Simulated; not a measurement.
# O2S6Na6P2, a composed functional: a self-consistent calculation at fixed positions

Program: an electronic-structure code (development build), plane waves with its own PAW datasets. The cell is disordered. It was generated, and needn't be a real material.

## Input

Lengths are in Å, energies in eV and positions fractional. Keys for the starting density, mixing and convergence are left out.

```yaml
crystal:
  lattice:
    - [6.643363, -0.658712, -0.555562]
    - [-1.262684, 6.961724, -4.198965]
    - [0.388429, 1.820388, 6.490438]
  atoms:
    - { symbol: O, position: [0.88285, 0.976485, 0.007619] }
    - { symbol: O, position: [0.642599, 0.67405, 0.577183] }
    - { symbol: S, position: [0.473375, 0.093523, 0.905144] }
    - { symbol: S, position: [0.158206, 0.144597, 0.760094] }
    - { symbol: Na, position: [0.213181, 0.805304, 0.508467] }
    - { symbol: Na, position: [0.620887, 0.240351, 0.579687] }
    - { symbol: Na, position: [0.018532, 0.447317, 0.992064] }
    - { symbol: Na, position: [0.485502, 0.437857, 0.16109] }
    - { symbol: S, position: [0.376835, 0.495495, 0.655375] }
    - { symbol: S, position: [0.417094, 0.964884, 0.217782] }
    - { symbol: S, position: [0.454063, 0.788417, 0.871652] }
    - { symbol: S, position: [0.911954, 0.565356, 0.642292] }
    - { symbol: P, position: [0.763621, 0.209961, 0.175271] }
    - { symbol: P, position: [0.736397, 0.962716, 0.708339] }
    - { symbol: Na, position: [0.14733, 0.192251, 0.353898] }
    - { symbol: Na, position: [0.772152, 0.82289, 0.280239] }
kpoints:
  mp_grid: { grid: [3, 3, 3], shift: [0.5, 0.0, 0.0] }
magnetization:
  spin_polarized: false
scf:
  occupations: { method: gaussian, width: 0.0379 }
  lower_state_search: "off"
hamiltonian:
  pseudopotentials: { kind: paw }
  xc:
    exchange: { pbe: { weight: 1.0, kappa: 0.966, mu: 0.1163 } }
    correlation: lyp
basis:
  ecutwfc: 420
```

## Result

- Free energy: -16729.2722 eV per cell, -1045.5795 eV per atom (its zero depends on the PAW datasets)
- Energy extrapolated to zero smearing: -16729.2707 eV per cell
- Valence electrons: 112
- k-points at the start of the run: 14
- Spin: not polarised

Electrons near each atom are the smooth valence density's integral over a sphere (radii in Å: O 0.95, S 1.32, Na 1.40, P 1.39). The spheres may overlap, only waves up to 11 Å⁻¹ are summed, and the values aren't ionic charges.

| Atom | Electrons |
|---|---|
| O 1 | 5.37 |
| O 2 | 5.37 |
| S 3 | 5.25 |
| S 4 | 5.11 |
| Na 5 | 8.25 |
| Na 6 | 8.32 |
| Na 7 | 8.24 |
| Na 8 | 8.20 |
| S 9 | 5.09 |
| S 10 | 5.18 |
| S 11 | 5.15 |
| S 12 | 4.99 |
| P 13 | 4.15 |
| P 14 | 4.07 |
| Na 15 | 8.28 |
| Na 16 | 8.22 |

Long-wave Fourier components of the smooth valence density, as the integral over the cell of the density times exp(-iG·r), in electrons:

| h k l | d, Å | Re | Im |
|---|---|---|---|
| 0 1 0 | 7.734 | 6.63 | -2.85 |
| 1 0 0 | 6.535 | -7.88 | 3.77 |
| 0 0 1 | 6.461 | -5.09 | 0.80 |
| 0 1 -1 | 5.852 | 3.86 | -2.49 |
| 1 -1 0 | 5.622 | 5.26 | 3.22 |
| 1 0 -1 | 4.864 | 1.76 | 4.07 |
| 1 1 0 | 4.535 | -4.47 | 0.32 |
| 1 -1 1 | 4.508 | -2.74 | -0.17 |
| 0 1 1 | 4.380 | -2.00 | -10.5 |
| 1 0 1 | 4.366 | 5.20 | 1.22 |
| 1 1 -1 | 4.225 | -8.03 | 3.11 |
| 1 -1 -1 | 4.017 | -4.37 | 22.3 |
| 0 2 0 | 3.867 | -3.25 | 5.70 |
| 0 2 -1 | 3.838 | 12.4 | 6.80 |

This state isn't known to be the ground state.
